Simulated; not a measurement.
# Ba2Ag2Sb2F2, r2SCAN: a self-consistent calculation at fixed positions

Program: an electronic-structure code (development build), plane waves with its own PAW datasets. The cell is a known structure type with other elements put in, then strained and with its atoms displaced. It was generated, and needn't be a real material.

## Input

Lengths are in Å, energies in eV and positions fractional. Keys for the starting density, mixing and convergence are left out.

```yaml
crystal:
  lattice:
    - [4.523185, 0.009147, -0.04197]
    - [0.009147, 4.467013, -0.023047]
    - [-0.089271, -0.049022, 9.427462]
  atoms:
    - { symbol: Ba, position: [0.27503, 0.247181, 0.348184] }
    - { symbol: Ba, position: [0.740864, 0.759699, 0.648616] }
    - { symbol: Ag, position: [0.237587, 0.73709, 0.983381] }
    - { symbol: Ag, position: [0.738395, 0.204673, 0.995209] }
    - { symbol: Sb, position: [0.279865, 0.220002, 0.849744] }
    - { symbol: Sb, position: [0.671791, 0.755492, 0.200458] }
    - { symbol: F, position: [0.201051, 0.734901, 0.501224] }
    - { symbol: F, position: [0.770931, 0.250991, 0.503866] }
kpoints:
  mp_grid: { grid: [4, 4, 2], shift: [0.0, 0.5, 0.0] }
magnetization:
  spin_polarized: false
scf:
  occupations: { method: methfessel_paxton, width: 0.0412 }
  lower_state_search: "off"
hamiltonian:
  pseudopotentials: { kind: paw }
  xc: r2scan
basis:
  ecutwfc: 500
```

## Result

- Free energy: -41762.3626 eV per cell, -5220.2953 eV per atom (its zero depends on the PAW datasets)
- Energy extrapolated to zero smearing: -41762.3623 eV per cell
- Valence electrons: 102
- k-points at the start of the run: 16
- Spin: not polarised

Electrons near each atom are the smooth valence density's integral over a sphere (radii in Å: Ba 1.40, Ag 1.40, Sb 1.40, F 0.96). The spheres may overlap, only waves up to 11 Å⁻¹ are summed, and the values aren't ionic charges.

| Atom | Electrons |
|---|---|
| Ba 1 | 7.39 |
| Ba 2 | 7.36 |
| Ag 3 | 18.20 |
| Ag 4 | 18.17 |
| Sb 5 | 13.37 |
| Sb 6 | 13.17 |
| F 7 | 6.73 |
| F 8 | 6.73 |

Long-wave Fourier components of the smooth valence density, as its integral over the cell times exp(-iG·r), in electrons:

| h k l | d, Å | Re | Im |
|---|---|---|---|
| 0 0 1 | 9.426 | 24.8 | 0.52 |
| 0 0 2 | 4.713 | 27.1 | 8.15 |
| 1 0 0 | 4.523 | -6.05 | -0.87 |
| 0 1 0 | 4.467 | 5.49 | 0.77 |
| 1 0 -1 | 4.108 | -15.3 | -7.49 |
| 0 1 -1 | 4.053 | -4.96 | -4.02 |
| 1 0 1 | 4.048 | 5.72 | 0.23 |
| 0 1 1 | 4.021 | 14.4 | -1.02 |
| 1 0 -2 | 3.294 | -16.4 | -3.88 |
| 0 1 -2 | 3.259 | -18.5 | -5.78 |
| 1 0 2 | 3.233 | 30.2 | -2.56 |
| 0 1 2 | 3.225 | 20.6 | -3.06 |
| 1 1 0 | 3.184 | 11.0 | 4.57 |
| 1 -1 0 | 3.172 | -13.1 | 3.34 |

This state isn't known to be the ground state.
